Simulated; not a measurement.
# F2Ba2O2Pd, r2SCAN: a self-consistent calculation at fixed positions

Program: an electronic-structure code (development build), plane waves with its own PAW datasets. The cell is a slab in vacuum. It was generated, and needn't be a real material.

## Input

Lengths are in Å, energies in eV and positions fractional. Keys for the starting density, mixing and convergence are left out.

```yaml
crystal:
  lattice:
    - [7.865208, 0.0, 0.0]
    - [1.121193, 4.011516, 0.0]
    - [0.0, 0.0, 11.525505]
  atoms:
    - { symbol: F, position: [0.600458, 0.696566, 0.182045] }
    - { symbol: F, position: [0.500584, 0.256489, 0.018013] }
    - { symbol: Ba, position: [0.412282, 0.327775, 0.219991] }
    - { symbol: Ba, position: [0.900954, 0.553597, 0.330127] }
    - { symbol: O, position: [0.061834, 0.495139, 0.086603] }
    - { symbol: O, position: [0.12397, 0.953811, 0.27685] }
    - { symbol: Pd, position: [0.05501, 0.974623, 0.109333] }
kpoints:
  mp_grid: { grid: [3, 5, 1], shift: [0.5, 0.5, 0.0] }
magnetization:
  spin_polarized: true
scf:
  occupations: { method: fermi_dirac }
hamiltonian:
  pseudopotentials: { kind: paw }
  xc: r2scan
basis:
  ecutwfc: 500
```

## Result

- Free energy: -21672.8352 eV per cell, -3096.1193 eV per atom (its zero depends on the PAW datasets)
- Energy extrapolated to zero smearing: -21672.7981 eV per cell
- Valence electrons: 64
- k-points at the start of the run: 8
- Spin: collinear
- Total spin moment of the cell: about 0.3 μB

Electrons near each atom are the smooth valence density's integral over a sphere (radii in Å: F 0.96, Ba 1.40, O 0.95, Pd 1.40). The spheres may overlap, only waves up to 11 Å⁻¹ are summed, and the values aren't ionic charges. The spin moments are the program's own, from other spheres that don't overlap.

| Atom | Electrons | Spin moment, μB |
|---|---|---|
| F 1 | 6.69 | 0.00 |
| F 2 | 6.65 | 0.00 |
| Ba 3 | 7.37 | 0.00 |
| Ba 4 | 7.31 | 0.00 |
| O 5 | 5.51 | 0.11 |
| O 6 | 5.57 | 0.00 |
| Pd 7 | 17.20 | 0.10 |

Long-wave Fourier components of the smooth valence density, as the integral over the cell of the density times exp(-iG·r), in electrons:

| h k l | d, Å | Re | Im |
|---|---|---|---|
| 0 0 1 | 11.525 | 25.3 | -43.8 |
| 1 0 0 | 7.575 | 12.2 | -7.55 |
| 1 0 1 | 6.330 | -2.86 | -16.1 |
| 1 0 -1 | 6.330 | 7.27 | 3.52 |
| 0 0 2 | 5.763 | -7.97 | -21.7 |
| 1 0 2 | 4.586 | -6.09 | -4.95 |
| 1 0 -2 | 4.586 | 6.73 | 5.64 |
| 1 1 0 | 4.021 | 6.41 | 0.83 |
| 0 1 0 | 4.011 | 3.74 | 0.30 |
| 0 0 3 | 3.842 | -1.76 | -8.14 |
| 1 1 1 | 3.796 | 2.77 | 0.91 |
| 1 1 -1 | 3.796 | 11.0 | 9.78 |
| 0 1 1 | 3.789 | 10.1 | -6.63 |
| 0 1 -1 | 3.789 | 1.07 | -1.55 |

This state isn't known to be the ground state.
